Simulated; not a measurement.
# Ag2PKO4, r2SCAN: a self-consistent calculation at fixed positions

Program: an electronic-structure code (development build), plane waves with its own PAW datasets. The cell is a known structure type with other elements put in, then strained and with its atoms displaced. It was generated, and needn't be a real material.

## Input

Lengths are in Å, energies in eV and positions fractional. Keys for the starting density, mixing and convergence are left out.

```yaml
crystal:
  lattice:
    - [-2.757678, 2.794023, 3.56536]
    - [2.684585, -2.826845, 3.531789]
    - [2.985702, 3.054868, -3.592721]
  atoms:
    - { symbol: Ag, position: [0.226944, 0.766931, 0.494217] }
    - { symbol: Ag, position: [0.751068, 0.27287, 0.512019] }
    - { symbol: P, position: [0.997707, 0.998938, 0.003476] }
    - { symbol: K, position: [0.526122, 0.51379, 0.000229] }
    - { symbol: O, position: [0.072922, 0.702437, 0.0482] }
    - { symbol: O, position: [0.317931, 0.346867, 0.368545] }
    - { symbol: O, position: [0.726073, 0.048541, 0.007122] }
    - { symbol: O, position: [0.955723, 0.935793, 0.631541] }
kpoints:
  mp_grid: { grid: [4, 4, 4], shift: [0.5, 0.5, 0.0] }
magnetization:
  spin_polarized: false
scf:
  occupations: { method: fermi_dirac }
  lower_state_search: "off"
hamiltonian:
  pseudopotentials: { kind: paw }
  xc: r2scan
basis:
  ecutwfc: 500
```

## Result

- Free energy: -19783.1717 eV per cell, -2472.8965 eV per atom (its zero depends on the PAW datasets)
- Energy extrapolated to zero smearing: -19783.1711 eV per cell
- Valence electrons: 76
- k-points at the start of the run: 32
- Spin: not polarised

Electrons near each atom are the smooth valence density's integral over a sphere (radii in Å: Ag 1.40, P 1.39, K 1.40, O 0.95). The spheres may overlap, only waves up to 11 Å⁻¹ are summed, and the values aren't ionic charges.

| Atom | Electrons |
|---|---|
| Ag 1 | 18.28 |
| Ag 2 | 17.95 |
| P 3 | 6.89 |
| K 4 | 7.87 |
| O 5 | 5.71 |
| O 6 | 5.63 |
| O 7 | 5.90 |
| O 8 | 5.66 |

Long-wave Fourier components of the smooth valence density, as its integral over the cell times exp(-iG·r), in electrons:

| h k l | d, Å | Re | Im |
|---|---|---|---|
| 0 1 -1 | 4.525 | 0.69 | -0.51 |
| 1 0 0 | 4.489 | 5.50 | 0.80 |
| 1 0 -1 | 4.468 | 2.55 | 2.44 |
| 0 1 0 | 4.379 | 0.95 | 1.86 |
| 0 0 1 | 4.232 | -18.3 | -1.26 |
| 1 -1 0 | 3.910 | -16.1 | -4.98 |
| 1 1 -1 | 3.548 | -22.2 | -0.16 |
| 1 -1 1 | 2.917 | 20.1 | 5.64 |
| 1 -1 -1 | 2.828 | 19.1 | 4.64 |
| 1 1 -2 | 2.748 | 28.7 | 11.5 |
| 1 1 0 | 2.691 | 31.0 | 12.0 |
| 2 0 -1 | 2.639 | 26.1 | -9.46 |
| 0 2 -1 | 2.616 | 26.9 | -18.9 |
| 0 1 -2 | 2.522 | -5.29 | 7.82 |

This state isn't known to be the ground state.
